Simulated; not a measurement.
# Au2Ti2, revPBE: a self-consistent calculation at fixed positions

Program: an electronic-structure code (development build), plane waves with its own PAW datasets. The cell matches entry 1510312 of the Crystallography Open Database, at 1.003 times its volume per atom.

## Input

Lengths are in Å, energies in eV and positions fractional. Keys for the starting density, mixing and convergence are left out.

```yaml
crystal:
  lattice:
    - [3.25721986, 3.25721986, 0.0]
    - [0.0, 3.25721986, 3.25721986]
    - [3.25721986, 0.0, 3.25721986]
  atoms:
    - { symbol: Au, position: [0.0, 0.0, 0.0] }
    - { symbol: Au, position: [0.5, 0.5, 0.5] }
    - { symbol: Ti, position: [0.25, 0.25, 0.25], spin: 1, spin_axis: [0.70711, 0.0, 0.70711] }
    - { symbol: Ti, position: [0.75, 0.75, 0.75], spin: -1, spin_axis: [0.70711, 0.0, 0.70711] }
kpoints:
  mp_grid: { grid: [5, 5, 5], shift: [0.0, 0.0, 0.0] }
magnetization:
  noncollinear: true
  spin_orbit: false
scf:
  occupations: { method: fermi_dirac, width: 0.1431 }
hamiltonian:
  pseudopotentials: { kind: paw }
  xc: revpbe
basis:
  ecutwfc: 420
```

## Result

- Free energy: -31325.8408 eV per cell, -7831.4602 eV per atom (its zero depends on the PAW datasets)
- Energy extrapolated to zero smearing: -31325.6531 eV per cell
- Valence electrons: 62
- k-points at the start of the run: 125 (the crystal's symmetry wasn't imposed)
- Spin: spinor wavefunctions
- Total spin moment of the cell: about (-1.1, 0.0, -1.1) μB

Electrons near each atom are the smooth valence density's integral over a sphere (radii in Å: Au 1.40, Ti 1.40). The spheres may overlap, only waves up to 11 Å⁻¹ are summed, and the values aren't ionic charges. The spin moments are the program's own, under a smooth weight round each atom that overlaps its neighbours', so an atom can show some of a neighbour's spin and they needn't add up to the total.

| Atom | Electrons | Spin moment (x, y, z), μB |
|---|---|---|
| Au 1 | 17.99 | -0.05, 0.00, -0.05 |
| Au 2 | 17.99 | -0.05, 0.00, -0.05 |
| Ti 3 | 10.80 | -0.38, 0.00, -0.38 |
| Ti 4 | 10.80 | -0.37, 0.00, -0.37 |

Long-wave Fourier components of the smooth valence density, as its integral over the cell times exp(-iG·r), in electrons:

| h k l | d, Å | Re | Im |
|---|---|---|---|
| 1 0 1 | 3.257 | 9.63 | 0.00 |
| 1 1 0 | 3.257 | 9.63 | 0.00 |
| 0 1 1 | 3.257 | 9.63 | 0.00 |
| 0 1 -1 | 2.303 | 28.7 | 0.00 |
| 1 2 1 | 2.303 | 28.7 | 0.00 |
| 1 -1 0 | 2.303 | 28.7 | 0.00 |
| 2 1 1 | 2.303 | 28.7 | 0.00 |
| 1 0 -1 | 2.303 | 28.7 | 0.00 |
| 1 1 2 | 2.303 | 28.7 | 0.00 |
| 0 2 0 | 1.881 | 3.56 | 0.00 |
| 0 0 2 | 1.881 | 3.56 | 0.00 |
| 2 0 0 | 1.881 | 3.56 | 0.00 |
| 2 2 2 | 1.881 | 3.56 | 0.00 |
| 2 0 2 | 1.629 | 16.4 | 0.00 |

This state isn't known to be the ground state.
